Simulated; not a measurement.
# LaGe2Pd2, a composed functional: a self-consistent calculation at fixed positions

Program: an electronic-structure code (development build), plane waves with its own PAW datasets. The cell is a known structure type with other elements put in, at an estimated volume. It was generated, and needn't be a real material.

## Input

Lengths are in Å, energies in eV and positions fractional. Keys for the starting density, mixing and convergence are left out.

```yaml
crystal:
  lattice:
    - [0.0, 4.171541, 0.0]
    - [4.171541, 0.0, 0.0]
    - [2.085771, 2.085771, -5.232596]
  atoms:
    - { symbol: La, position: [0.0, 0.0, 0.0] }
    - { symbol: Ge, position: [0.38, 0.38, 0.24] }
    - { symbol: Ge, position: [0.62, 0.62, 0.76] }
    - { symbol: Pd, position: [0.75, 0.25, 0.5] }
    - { symbol: Pd, position: [0.25, 0.75, 0.5] }
kpoints:
  mp_grid: { grid: [3, 3, 2], shift: [0, 0, 0] }
magnetization:
  spin_polarized: false
scf:
  occupations: { method: fermi_dirac, width: 0.0495 }
hamiltonian:
  pseudopotentials: { kind: paw }
  xc:
    exchange: pbe
    correlation: pbe
    exx: { coeff: 0.391, omega: 0.225 }
basis:
  ecutwfc: 420
```

## Result

The hybrid ran on the mesh above. Its free energy and density were then corrected to a 5×5×4 mesh, by adding the change that a PBE run showed between the two meshes.

- Free energy: -28808.2768 eV per cell, -5761.6554 eV per atom (its zero depends on the PAW datasets)
- Valence electrons: 75
- k-points at the start of the run: 8
- Spin: not polarised

Electrons near each atom are the smooth valence density's integral over a sphere (radii in Å: La 1.40, Ge 1.40, Pd 1.40). The spheres may overlap, only waves up to 11 Å⁻¹ are summed, and the values aren't ionic charges.

| Atom | Electrons |
|---|---|
| La 1 | 8.21 |
| Ge 2 | 13.30 |
| Ge 3 | 13.30 |
| Pd 4 | 17.66 |
| Pd 5 | 17.66 |

Long-wave Fourier components of the smooth valence density, as its integral over the cell times exp(-iG·r), in electrons:

| h k l | d, Å | Re | Im |
|---|---|---|---|
| 0 0 1 | 5.233 | -21.9 | 0.00 |
| 0 1 0 | 3.875 | -10.3 | 0.00 |
| 1 0 0 | 3.875 | -10.3 | 0.00 |
| 0 1 1 | 3.875 | -10.3 | 0.00 |
| 1 0 1 | 3.875 | -10.3 | 0.00 |
| 1 1 1 | 2.950 | -0.21 | 0.00 |
| 1 -1 0 | 2.950 | -0.22 | 0.00 |
| 0 1 2 | 2.676 | 14.6 | 0.00 |
| 0 1 -1 | 2.676 | 14.6 | 0.00 |
| 1 0 2 | 2.676 | 14.6 | 0.00 |
| 1 0 -1 | 2.676 | 14.6 | 0.00 |
| 0 0 2 | 2.616 | 6.03 | 0.00 |
| 1 1 0 | 2.570 | 24.3 | 0.00 |
| 1 1 2 | 2.570 | 24.3 | 0.00 |

This state isn't known to be the ground state.
